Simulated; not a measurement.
# P2Se2Au2, B3LYP: a self-consistent calculation at fixed positions

Program: an electronic-structure code (development build), plane waves with its own PAW datasets. The cell is a known structure type with other elements put in, at an estimated volume. It was generated, and needn't be a real material.

## Input

Lengths are in Å, energies in eV and positions fractional. Keys for the starting density, mixing and convergence are left out.

```yaml
crystal:
  lattice:
    - [3.778868, 0.0, 0.0]
    - [0.0, 3.778868, 0.0]
    - [0.0, 0.0, 7.828407]
  atoms:
    - { symbol: P, position: [0.0, 0.0, 0.0] }
    - { symbol: P, position: [0.5, 0.5, 0.0] }
    - { symbol: Se, position: [0.5, 0.0, 0.6435] }
    - { symbol: Se, position: [0.0, 0.5, 0.3565] }
    - { symbol: Au, position: [0.5, 0.0, 0.261] }
    - { symbol: Au, position: [0.0, 0.5, 0.739] }
kpoints:
  mp_grid: { grid: [3, 3, 2], shift: [0, 0, 0] }
magnetization:
  spin_polarized: false
scf:
  occupations: { method: gaussian, width: 0.0149 }
hamiltonian:
  pseudopotentials: { kind: paw }
  xc: b3lyp
basis:
  ecutwfc: 420
```

## Result

The hybrid ran on the mesh above. Its free energy and density were then corrected to a 5×5×3 mesh, by adding the change that a BLYP run showed between the two meshes.

- Free energy: -38801.2216 eV per cell, -6466.8703 eV per atom (its zero depends on the PAW datasets)
- Valence electrons: 80
- k-points at the start of the run: 6
- Spin: not polarised

Electrons near each atom are the smooth valence density's integral over a sphere (radii in Å: P 1.39, Se 1.40, Au 1.40). The spheres may overlap, only waves up to 11 Å⁻¹ are summed, and the values aren't ionic charges.

| Atom | Electrons |
|---|---|
| P 1 | 4.23 |
| P 2 | 4.23 |
| Se 3 | 14.88 |
| Se 4 | 14.88 |
| Au 5 | 17.84 |
| Au 6 | 17.84 |

Long-wave Fourier components of the smooth valence density, as its integral over the cell times exp(-iG·r), in electrons:

| h k l | d, Å | Re | Im |
|---|---|---|---|
| 0 0 1 | 7.828 | -12.5 | 0.00 |
| 0 0 2 | 3.914 | -28.4 | 0.00 |
| 0 1 1 | 3.403 | 0.00 | -7.46 |
| 0 1 -1 | 3.403 | 0.00 | 7.46 |
| 1 0 1 | 3.403 | 0.00 | 7.46 |
| 1 0 -1 | 3.403 | 0.00 | -7.46 |
| 0 1 2 | 2.719 | 0.00 | -16.8 |
| 0 1 -2 | 2.719 | 0.00 | 16.8 |
| 1 0 2 | 2.719 | 0.00 | 16.8 |
| 1 0 -2 | 2.719 | 0.00 | -16.8 |
| 1 1 0 | 2.672 | -38.5 | 0.00 |
| 1 -1 0 | 2.672 | -38.5 | 0.00 |
| 0 0 3 | 2.610 | 24.4 | 0.00 |
| 1 1 1 | 2.529 | 15.3 | 0.00 |

This state isn't known to be the ground state.
